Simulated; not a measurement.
# S2CuPr, r2SCAN +U with spin-orbit coupling: a self-consistent calculation at fixed positions

Program: an electronic-structure code (development build), plane waves with its own PAW datasets. The cell is a known structure type with other elements put in, at an estimated volume. It was generated, and needn't be a real material.

## Input

Lengths are in Å, energies in eV and positions fractional. Keys for the starting density, mixing and convergence are left out.

```yaml
crystal:
  lattice:
    - [1.939425, 3.359179, 0.0]
    - [-1.939425, 3.359179, 0.0]
    - [0.0, 0.0, 6.335741]
  atoms:
    - { symbol: S, position: [0.3333, 0.3334, 0.776] }
    - { symbol: S, position: [0.6667, 0.6666, 0.2542] }
    - { symbol: Cu, position: [0.3333, 0.3334, 0.4126], spin: 1, spin_axis: [0.0, 0.0, 1.0] }
    - { symbol: Pr, position: [0.0, 0.0, 0.0], spin: -2, spin_axis: [0.0, 0.0, 1.0] }
kpoints:
  mp_grid: { grid: [5, 5, 3], shift: [0.0, 0.0, 0.0] }
magnetization:
  noncollinear: true
  spin_orbit: true
scf:
  occupations: { method: fermi_dirac }
hamiltonian:
  pseudopotentials: { kind: paw_fr }
  xc: r2scan
  hubbard:
    projectors: all-electron-ortho-atomic
    sites:
      - { species: Cu, l: d, u_eff: 6.6 }
      - { species: Pr, l: f, u_eff: 4.74 }
basis:
  ecutwfc: 500
```

## Result

- Free energy: -15378.6204 eV per cell, -3844.6551 eV per atom (its zero depends on the PAW datasets)
- Energy extrapolated to zero smearing: -15378.6204 eV per cell
- Valence electrons: 44
- k-points at the start of the run: 40
- Spin: spinor wavefunctions
- Total spin moment of the cell: about (0.0, 0.0, -2.0) μB

Electrons near each atom are the smooth valence density's integral over a sphere (radii in Å: S 1.32, Cu 1.40, Pr 1.40). The spheres may overlap, only waves up to 11 Å⁻¹ are summed, and the values aren't ionic charges. The spin moments are the program's own, under a smooth weight round each atom that overlaps its neighbours', so an atom can show some of a neighbour's spin and they needn't add up to the total.

| Atom | Electrons | Spin moment (x, y, z), μB |
|---|---|---|
| S 1 | 5.59 | 0.00, 0.00, 0.01 |
| S 2 | 5.55 | 0.00, 0.00, 0.01 |
| Cu 3 | 18.48 | 0.00, 0.00, 0.01 |
| Pr 4 | 10.51 | 0.00, 0.00, -1.84 |

Eigenvalues of the Hubbard occupation matrices (spin and orbital together):

- Cu 3 3d: 0.98 0.98 0.99 0.99 0.99 0.99 0.99 0.99 0.99 0.99
- Pr 4 4f: 0.00 0.00 0.01 0.01 0.01 0.01 0.02 0.02 0.02 0.03 0.03 0.03 0.99 0.99

Long-wave Fourier components of the smooth valence density, as the integral over the cell of the density times exp(-iG·r), in electrons:

| h k l | d, Å | Re | Im |
|---|---|---|---|
| 0 0 1 | 6.336 | -4.10 | -9.25 |
| 0 1 0 | 3.359 | -4.41 | -13.3 |
| 1 0 0 | 3.359 | -4.39 | -13.3 |
| 1 1 0 | 3.359 | -4.39 | 13.3 |
| 0 0 2 | 3.168 | 7.18 | 14.4 |
| 0 1 1 | 2.968 | 9.44 | 14.1 |
| 0 1 -1 | 2.968 | 13.6 | 6.50 |
| 1 0 1 | 2.968 | 9.44 | 14.1 |
| 1 0 -1 | 2.968 | 13.6 | 6.51 |
| 1 1 1 | 2.968 | 13.6 | -6.51 |
| 1 1 -1 | 2.968 | 9.44 | -14.1 |
| 0 1 2 | 2.305 | 12.4 | -11.0 |
| 0 1 -2 | 2.305 | -8.26 | 0.87 |
| 1 0 2 | 2.305 | 12.4 | -11.0 |

This state isn't known to be the ground state. An open f shell has many self-consistent states, and a run often ends in a higher one.
